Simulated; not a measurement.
# Sb2O6La2, PBE: a self-consistent calculation at fixed positions

Program: an electronic-structure code (development build), plane waves with its own PAW datasets. The cell is a known structure type with other elements put in, at an estimated volume. It was generated, and needn't be a real material.

## Input

Lengths are in Å, energies in eV and positions fractional. Keys for the starting density, mixing and convergence are left out.

```yaml
crystal:
  lattice:
    - [2.876851, 1.660954, 4.647888]
    - [-2.876851, 1.660954, 4.647888]
    - [0.0, -3.321897, 4.647888]
  atoms:
    - { symbol: Sb, position: [0.0, 0.0, 0.0] }
    - { symbol: Sb, position: [0.5, 0.5, 0.5] }
    - { symbol: O, position: [0.8048, 0.6952, 0.25] }
    - { symbol: O, position: [0.25, 0.8048, 0.6952] }
    - { symbol: O, position: [0.6952, 0.25, 0.8048] }
    - { symbol: O, position: [0.1952, 0.3048, 0.75] }
    - { symbol: O, position: [0.75, 0.1952, 0.3048] }
    - { symbol: O, position: [0.3048, 0.75, 0.1952] }
    - { symbol: La, position: [0.25, 0.25, 0.25] }
    - { symbol: La, position: [0.75, 0.75, 0.75] }
kpoints:
  mp_grid: { grid: [4, 4, 4], shift: [0.0, 0.0, 0.0] }
magnetization:
  spin_polarized: false
scf:
  occupations: { method: fermi_dirac, width: 0.0299 }
  lower_state_search: "off"
hamiltonian:
  pseudopotentials: { kind: paw }
  xc: pbe
basis:
  ecutwfc: 420
```

## Result

- Free energy: -28875.4513 eV per cell, -2887.5451 eV per atom (its zero depends on the PAW datasets)
- Energy extrapolated to zero smearing: -28875.4418 eV per cell
- Valence electrons: 88
- k-points at the start of the run: 13
- Spin: not polarised

Electrons near each atom are the smooth valence density's integral over a sphere (radii in Å: Sb 1.40, O 0.95, La 1.40). The spheres may overlap, only waves up to 11 Å⁻¹ are summed, and the values aren't ionic charges.

| Atom | Electrons |
|---|---|
| Sb 1 | 13.86 |
| Sb 2 | 13.86 |
| O 3 | 5.76 |
| O 4 | 5.76 |
| O 5 | 5.76 |
| O 6 | 5.76 |
| O 7 | 5.76 |
| O 8 | 5.76 |
| La 9 | 8.20 |
| La 10 | 8.20 |

Long-wave Fourier components of the smooth valence density, as its integral over the cell times exp(-iG·r), in electrons:

| h k l | d, Å | Re | Im |
|---|---|---|---|
| 0 1 1 | 4.054 | 18.7 | 0.00 |
| 1 0 1 | 4.054 | 18.7 | 0.00 |
| 1 1 0 | 4.054 | 18.7 | 0.00 |
| 1 0 -1 | 2.877 | 14.9 | 0.00 |
| 1 -1 0 | 2.877 | 14.9 | 0.00 |
| 0 1 -1 | 2.877 | 14.9 | 0.00 |
| 1 1 2 | 2.856 | 16.7 | 0.00 |
| 2 1 1 | 2.856 | 16.7 | 0.00 |
| 1 2 1 | 2.856 | 16.7 | 0.00 |
| 0 1 2 | 2.446 | 10.2 | 0.00 |
| 1 0 2 | 2.446 | -10.2 | 0.00 |
| 2 0 1 | 2.446 | 10.2 | 0.00 |
| 2 1 0 | 2.446 | -10.2 | 0.00 |
| 0 2 1 | 2.446 | -10.2 | 0.00 |

This state isn't known to be the ground state.
